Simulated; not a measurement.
# K2Rb6, a composed functional: a self-consistent calculation at fixed positions

Program: an electronic-structure code (development build), plane waves with its own PAW datasets. The cell is a known structure type with other elements put in, at an estimated volume. It was generated, and needn't be a real material.

## Input

Lengths are in Å, energies in eV and positions fractional. Keys for the starting density, mixing and convergence are left out.

```yaml
crystal:
  lattice:
    - [6.258954, 0.0, 0.0]
    - [-3.129477, 5.420418, 0.0]
    - [0.0, 0.0, 11.096923]
  atoms:
    - { symbol: K, position: [0.3333, 0.6667, 0.25] }
    - { symbol: K, position: [0.6666, 0.3333, 0.75] }
    - { symbol: Rb, position: [0.0, 0.0, 0.25] }
    - { symbol: Rb, position: [0.0, 0.0, 0.75] }
    - { symbol: Rb, position: [0.3333, 0.6667, 0.5833] }
    - { symbol: Rb, position: [0.6666, 0.3333, 0.0833] }
    - { symbol: Rb, position: [0.3333, 0.6667, 0.9167] }
    - { symbol: Rb, position: [0.6667, 0.3334, 0.4167] }
kpoints:
  mp_grid: { grid: [2, 2, 1], shift: [0, 0, 0] }
magnetization:
  spin_polarized: false
scf:
  occupations: { method: fermi_dirac }
hamiltonian:
  pseudopotentials: { kind: paw }
  xc: { exchange: pbe, correlation: pbe, exx: { coeff: 0.271 } }
basis:
  ecutwfc: 420
```

## Result

The hybrid ran on the mesh above. Its free energy and density were then corrected to a 4×4×2 mesh, by adding the change that a PBE run showed between the two meshes.

- Free energy: -22692.1011 eV per cell, -2836.5126 eV per atom (its zero depends on the PAW datasets)
- Valence electrons: 72
- k-points at the start of the run: 4
- Spin: not polarised

Electrons near each atom are the smooth valence density's integral over a sphere (radii in Å: K 1.40, Rb 1.40). The spheres may overlap, only waves up to 11 Å⁻¹ are summed, and the values aren't ionic charges.

| Atom | Electrons |
|---|---|
| K 1 | 7.88 |
| K 2 | 7.88 |
| Rb 3 | 7.48 |
| Rb 4 | 7.48 |
| Rb 5 | 7.48 |
| Rb 6 | 7.48 |
| Rb 7 | 7.48 |
| Rb 8 | 7.48 |

Long-wave Fourier components of the smooth valence density, as its integral over the cell times exp(-iG·r), in electrons:

| h k l | d, Å | Re | Im |
|---|---|---|---|
| 0 0 2 | 5.548 | -14.3 | 0.00 |
| 0 1 0 | 5.420 | -7.07 | 0.00 |
| 1 0 0 | 5.420 | -7.07 | 0.00 |
| 1 -1 0 | 5.420 | -7.08 | -0.01 |
| 0 1 1 | 4.870 | 0.89 | 0.00 |
| 0 1 -1 | 4.870 | -0.88 | 0.00 |
| 1 0 1 | 4.870 | -0.89 | 0.00 |
| 1 0 -1 | 4.870 | 0.88 | 0.00 |
| 1 -1 1 | 4.870 | 0.88 | 0.00 |
| 1 -1 -1 | 4.870 | -0.88 | 0.00 |
| 0 1 2 | 3.877 | -10.1 | 0.00 |
| 0 1 -2 | 3.877 | -10.0 | 0.00 |
| 1 0 2 | 3.877 | -10.0 | 0.00 |
| 1 0 -2 | 3.877 | -10.0 | 0.00 |

This state isn't known to be the ground state.
